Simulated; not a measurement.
# CuTi3O12Ca4, PBE +U: a self-consistent calculation at fixed positions

Program: an electronic-structure code (development build), plane waves with its own PAW datasets. The cell is a crystal's, with a point defect. It was generated, and needn't be a real material.

## Input

Lengths are in Å, energies in eV and positions fractional. Keys for the starting density, mixing and convergence are left out.

```yaml
crystal:
  lattice:
    - [3.83366902, 3.83366902, 0.0]
    - [-3.83366902, 3.83366902, 0.0]
    - [0.0, 0.0, 7.66733804]
  atoms:
    - { symbol: Cu, position: [0.0, 0.0, 0.0], spin: 2.0 }
    - { symbol: Ti, position: [0.0, 0.0, 0.5] }
    - { symbol: Ti, position: [0.5, 0.5, 0.0] }
    - { symbol: Ti, position: [0.5, 0.5, 0.5] }
    - { symbol: O, position: [0.265973852, 0.734026148, 0.0] }
    - { symbol: O, position: [0.25, 0.75, 0.5] }
    - { symbol: O, position: [0.734026148, 0.265973852, 0.0] }
    - { symbol: O, position: [0.75, 0.25, 0.5] }
    - { symbol: O, position: [0.265973852, 0.265973852, 0.0] }
    - { symbol: O, position: [0.25, 0.25, 0.5] }
    - { symbol: O, position: [0.734026148, 0.734026148, 0.0] }
    - { symbol: O, position: [0.75, 0.75, 0.5] }
    - { symbol: O, position: [0.0, 0.0, 0.265973852] }
    - { symbol: O, position: [0.0, 0.0, 0.734026148] }
    - { symbol: O, position: [0.5, 0.5, 0.25] }
    - { symbol: O, position: [0.5, 0.5, 0.75] }
    - { symbol: Ca, position: [0.5, 0.0, 0.25] }
    - { symbol: Ca, position: [0.5, 0.0, 0.75] }
    - { symbol: Ca, position: [0.0, 0.5, 0.25] }
    - { symbol: Ca, position: [0.0, 0.5, 0.75] }
kpoints:
  mp_grid: { grid: [4, 4, 3], shift: [0.0, 0.0, 0.0] }
magnetization:
  spin_polarized: true
scf:
  occupations: { method: gaussian, width: 0.0122 }
hamiltonian:
  pseudopotentials: { kind: paw }
  xc: pbe
  hubbard:
    projectors: all-electron-ortho-atomic
    sites: [{ species: Cu, l: d, u_eff: 6.53 }]
basis:
  ecutwfc: 420
total_charge: -1
```

## Result

- Free energy: -28210.4036 eV per cell, -1410.5202 eV per atom (its zero depends on the PAW datasets)
- Energy extrapolated to zero smearing: -28210.4036 eV per cell
- Valence electrons: 168
- k-points at the start of the run: 12
- Spin: collinear
- Total spin moment of the cell: about 1.8 μB

Electrons near each atom are the smooth valence density's integral over a sphere (radii in Å: Cu 1.40, Ti 1.40, O 0.95, Ca 1.40). The spheres may overlap, only waves up to 11 Å⁻¹ are summed, and the values aren't ionic charges. The spin moments are the program's own, from other spheres that don't overlap.

| Atom | Electrons | Spin moment, μB |
|---|---|---|
| Cu 1 | 19.02 | 0.73 |
| Ti 2 | 13.00 | 0.01 |
| Ti 3 | 13.49 | 0.02 |
| Ti 4 | 12.53 | 0.00 |
| O 5 | 5.74 | 0.15 |
| O 6 | 5.78 | 0.00 |
| O 7 | 5.74 | 0.15 |
| O 8 | 5.78 | 0.00 |
| O 9 | 5.74 | 0.15 |
| O 10 | 5.78 | 0.00 |
| O 11 | 5.74 | 0.15 |
| O 12 | 5.78 | 0.00 |
| O 13 | 5.75 | 0.14 |
| O 14 | 5.75 | 0.14 |
| O 15 | 5.79 | 0.01 |
| O 16 | 5.79 | 0.01 |
| Ca 17 | 8.37 | 0.00 |
| Ca 18 | 8.37 | 0.00 |
| Ca 19 | 8.37 | 0.00 |
| Ca 20 | 8.37 | 0.00 |

Eigenvalues of the Hubbard occupation matrices (spin up; spin down):

- Cu 1 3d: 0.98 0.99 1.00 1.00 1.00; 0.55 0.78 1.00 1.00 1.00

Long-wave Fourier components of the smooth valence density, as its integral over the cell times exp(-iG·r), in electrons:

| h k l | d, Å | Re | Im |
|---|---|---|---|
| 0 0 1 | 7.667 | 6.03 | 0.00 |
| 0 1 0 | 5.422 | 5.01 | 0.00 |
| 1 0 0 | 5.422 | 5.01 | 0.00 |
| 0 1 1 | 4.427 | 4.08 | 0.00 |
| 0 1 -1 | 4.427 | 4.08 | 0.00 |
| 1 0 1 | 4.427 | 4.08 | 0.00 |
| 1 0 -1 | 4.427 | 4.08 | 0.00 |
| 0 0 2 | 3.834 | 35.2 | 0.00 |
| 1 1 0 | 3.834 | 35.2 | 0.00 |
| 1 -1 0 | 3.834 | 35.2 | 0.00 |
| 1 1 1 | 3.429 | 6.51 | 0.00 |
| 1 1 -1 | 3.429 | 6.51 | 0.00 |
| 1 -1 1 | 3.429 | 6.51 | 0.00 |
| 1 -1 -1 | 3.429 | 6.51 | 0.00 |

This state isn't known to be the ground state.
